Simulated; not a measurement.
# Cl6K2Mn, PBE: a self-consistent calculation at fixed positions

Program: an electronic-structure code (development build), plane waves with its own PAW datasets. The cell is a slab in vacuum. It was generated, and needn't be a real material.

## Input

Lengths are in Å, energies in eV and positions fractional. Keys for the starting density, mixing and convergence are left out.

```yaml
crystal:
  lattice:
    - [7.00496, 0.0, 0.0]
    - [3.548234, -6.111297, 0.0]
    - [0.0, 0.0, 16.591629]
  atoms:
    - { symbol: Cl, position: [0.862044, 0.207675, 0.035129] }
    - { symbol: Cl, position: [0.442302, 0.388317, 0.207726] }
    - { symbol: Cl, position: [0.42467, 0.985489, 0.21702] }
    - { symbol: Cl, position: [0.803766, 0.820006, 0.048597] }
    - { symbol: Cl, position: [0.285485, 0.784102, 0.031471] }
    - { symbol: Cl, position: [0.977075, 0.432017, 0.223036] }
    - { symbol: K, position: [0.261823, 0.279247, 0.047699] }
    - { symbol: K, position: [0.980182, 0.931363, 0.21531] }
    - { symbol: Mn, position: [0.257567, 0.257088, 0.29236] }
kpoints:
  mp_grid: { grid: [3, 3, 1], shift: [0.0, 0.0, 0.0] }
magnetization:
  spin_polarized: false
scf:
  occupations: { method: fermi_dirac }
  lower_state_search: "off"
hamiltonian:
  pseudopotentials: { kind: paw }
  xc: pbe
basis:
  ecutwfc: 420
```

## Result

- Free energy: -13456.2120 eV per cell, -1495.1347 eV per atom (its zero depends on the PAW datasets)
- Energy extrapolated to zero smearing: -13455.9571 eV per cell
- Valence electrons: 75
- k-points at the start of the run: 5
- Spin: not polarised

Electrons near each atom are the smooth valence density's integral over a sphere (radii in Å: Cl 1.28, K 1.40, Mn 1.40). The spheres may overlap, only waves up to 11 Å⁻¹ are summed, and the values aren't ionic charges.

| Atom | Electrons |
|---|---|
| Cl 1 | 6.01 |
| Cl 2 | 6.15 |
| Cl 3 | 6.27 |
| Cl 4 | 6.02 |
| Cl 5 | 6.00 |
| Cl 6 | 6.28 |
| K 7 | 7.79 |
| K 8 | 7.78 |
| Mn 9 | 14.70 |

Long-wave Fourier components of the smooth valence density, as the integral over the cell of the density times exp(-iG·r), in electrons:

| h k l | d, Å | Re | Im |
|---|---|---|---|
| 0 0 1 | 16.592 | 31.0 | -50.2 |
| 0 0 2 | 8.296 | -13.1 | -18.0 |
| 0 1 0 | 6.111 | 6.06 | -17.7 |
| 1 1 0 | 6.097 | -14.6 | 4.88 |
| 1 0 0 | 6.058 | 5.59 | -19.3 |
| 0 1 1 | 5.735 | -11.3 | -1.62 |
| 0 1 -1 | 5.735 | 20.5 | 4.11 |
| 1 1 1 | 5.723 | 7.84 | 16.2 |
| 1 1 -1 | 5.723 | -1.01 | -13.2 |
| 1 0 1 | 5.691 | -12.2 | -2.81 |
| 1 0 -1 | 5.691 | 20.3 | 2.48 |
| 0 0 3 | 5.530 | 12.0 | 11.7 |
| 0 1 2 | 4.920 | 5.49 | 8.73 |
| 0 1 -2 | 4.920 | -2.58 | 15.0 |

This state isn't known to be the ground state. Spin polarisation was switched off, and a magnetic state may lie much lower.
